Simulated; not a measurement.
# WCl2, PBE: a self-consistent calculation at fixed positions

Program: an electronic-structure code (development build), plane waves with its own PAW datasets. The cell is a known structure type with other elements put in, at an estimated volume. It was generated, and needn't be a real material.

## Input

Lengths are in Å, energies in eV and positions fractional. Keys for the starting density, mixing and convergence are left out.

```yaml
crystal:
  lattice:
    - [0.0, 3.24444, 3.24444]
    - [3.24444, 0.0, 3.24444]
    - [3.24444, 3.24444, 0.0]
  atoms:
    - { symbol: W, position: [0.0, 0.0, 0.0] }
    - { symbol: Cl, position: [0.25, 0.25, 0.25] }
    - { symbol: Cl, position: [0.75, 0.75, 0.75] }
kpoints:
  mp_grid: { grid: [5, 5, 5], shift: [0.0, 0.0, 0.0] }
magnetization:
  spin_polarized: false
scf:
  occupations: { method: fermi_dirac }
  lower_state_search: "off"
hamiltonian:
  pseudopotentials: { kind: paw }
  xc: pbe
basis:
  ecutwfc: 420
```

## Result

- Free energy: -12541.4944 eV per cell, -4180.4981 eV per atom (its zero depends on the PAW datasets)
- Energy extrapolated to zero smearing: -12541.4576 eV per cell
- Valence electrons: 28
- k-points at the start of the run: 10
- Spin: not polarised

Electrons near each atom are the smooth valence density's integral over a sphere (radii in Å: W 1.40, Cl 1.28). The spheres may overlap, only waves up to 11 Å⁻¹ are summed, and the values aren't ionic charges.

| Atom | Electrons |
|---|---|
| W 1 | 11.90 |
| Cl 2 | 6.16 |
| Cl 3 | 6.16 |

Long-wave Fourier components of the smooth valence density, as its integral over the cell times exp(-iG·r), in electrons:

| h k l | d, Å | Re | Im |
|---|---|---|---|
| 1 1 1 | 3.746 | 8.93 | 0.00 |
| 0 0 1 | 3.746 | 8.93 | 0.00 |
| 0 1 0 | 3.746 | 8.93 | 0.00 |
| 1 0 0 | 3.746 | 8.93 | 0.00 |
| 0 1 1 | 3.244 | 0.31 | 0.00 |
| 1 0 1 | 3.244 | 0.31 | 0.00 |
| 1 1 0 | 3.244 | 0.31 | 0.00 |
| 1 1 2 | 2.294 | 9.20 | 0.00 |
| 1 2 1 | 2.294 | 9.20 | 0.00 |
| 1 -1 0 | 2.294 | 9.20 | 0.00 |
| 2 1 1 | 2.294 | 9.20 | 0.00 |
| 0 1 -1 | 2.294 | 9.20 | 0.00 |
| 1 0 -1 | 2.294 | 9.20 | 0.00 |
| 2 2 1 | 1.956 | 3.82 | 0.00 |

This state isn't known to be the ground state.
